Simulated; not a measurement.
# F4InAg2, revPBE: a self-consistent calculation at fixed positions

Program: an electronic-structure code (development build), plane waves with its own PAW datasets. The cell is a crystal's, with a point defect. It was generated, and needn't be a real material.

## Input

Lengths are in Å, energies in eV and positions fractional. Keys for the starting density, mixing and convergence are left out.

```yaml
crystal:
  lattice:
    - [1.703224, 2.971018, -0.012343]
    - [-1.923012, 3.097913, 0.011523]
    - [-0.090353, -0.001793, 13.248264]
  atoms:
    - { symbol: F, position: [0.426035, 0.299865, 0.103345] }
    - { symbol: F, position: [0.613069, 0.697721, 0.58362] }
    - { symbol: F, position: [0.314118, 0.321712, 0.42435] }
    - { symbol: F, position: [0.638686, 0.674841, 0.904268] }
    - { symbol: In, position: [0.974391, 0.05911, 0.987859] }
    - { symbol: Ag, position: [0.25037, 0.36832, 0.250193] }
    - { symbol: Ag, position: [0.730701, 0.667103, 0.76382] }
kpoints:
  mp_grid: { grid: [6, 6, 2], shift: [0.0, 0.0, 0.5] }
magnetization:
  spin_polarized: false
scf:
  occupations: { method: fermi_dirac }
  lower_state_search: "off"
hamiltonian:
  pseudopotentials: { kind: paw }
  xc: revpbe
basis:
  ecutwfc: 420
```

## Result

- Free energy: -24029.0515 eV per cell, -3432.7216 eV per atom (its zero depends on the PAW datasets)
- Energy extrapolated to zero smearing: -24028.9357 eV per cell
- Valence electrons: 79
- k-points at the start of the run: 36
- Spin: not polarised

Electrons near each atom are the smooth valence density's integral over a sphere (radii in Å: F 0.96, In 1.40, Ag 1.40). The spheres may overlap, only waves up to 11 Å⁻¹ are summed, and the values aren't ionic charges.

| Atom | Electrons |
|---|---|
| F 1 | 6.71 |
| F 2 | 6.43 |
| F 3 | 6.44 |
| F 4 | 6.79 |
| In 5 | 11.35 |
| Ag 6 | 17.88 |
| Ag 7 | 18.06 |

Long-wave Fourier components of the smooth valence density, as its integral over the cell times exp(-iG·r), in electrons:

| h k l | d, Å | Re | Im |
|---|---|---|---|
| 0 0 1 | 13.247 | 12.9 | 0.91 |
| 0 0 2 | 6.624 | -11.4 | 4.11 |
| 0 0 3 | 4.416 | 0.76 | 3.04 |
| 0 0 4 | 3.312 | 20.1 | -0.89 |
| 0 1 0 | 3.209 | -16.6 | -1.25 |
| 0 1 1 | 3.127 | -24.5 | 0.68 |
| 0 1 -1 | 3.111 | 38.2 | -4.77 |
| 1 1 0 | 3.029 | -20.6 | -1.12 |
| 1 0 0 | 3.014 | -8.71 | 1.35 |
| 1 1 -1 | 2.953 | -17.6 | -1.03 |
| 1 1 1 | 2.952 | 35.2 | -1.62 |
| 1 0 -1 | 2.946 | 38.4 | 6.07 |
| 1 0 1 | 2.931 | -26.8 | 4.04 |
| 0 1 2 | 2.901 | 15.1 | -5.10 |

This state isn't known to be the ground state.
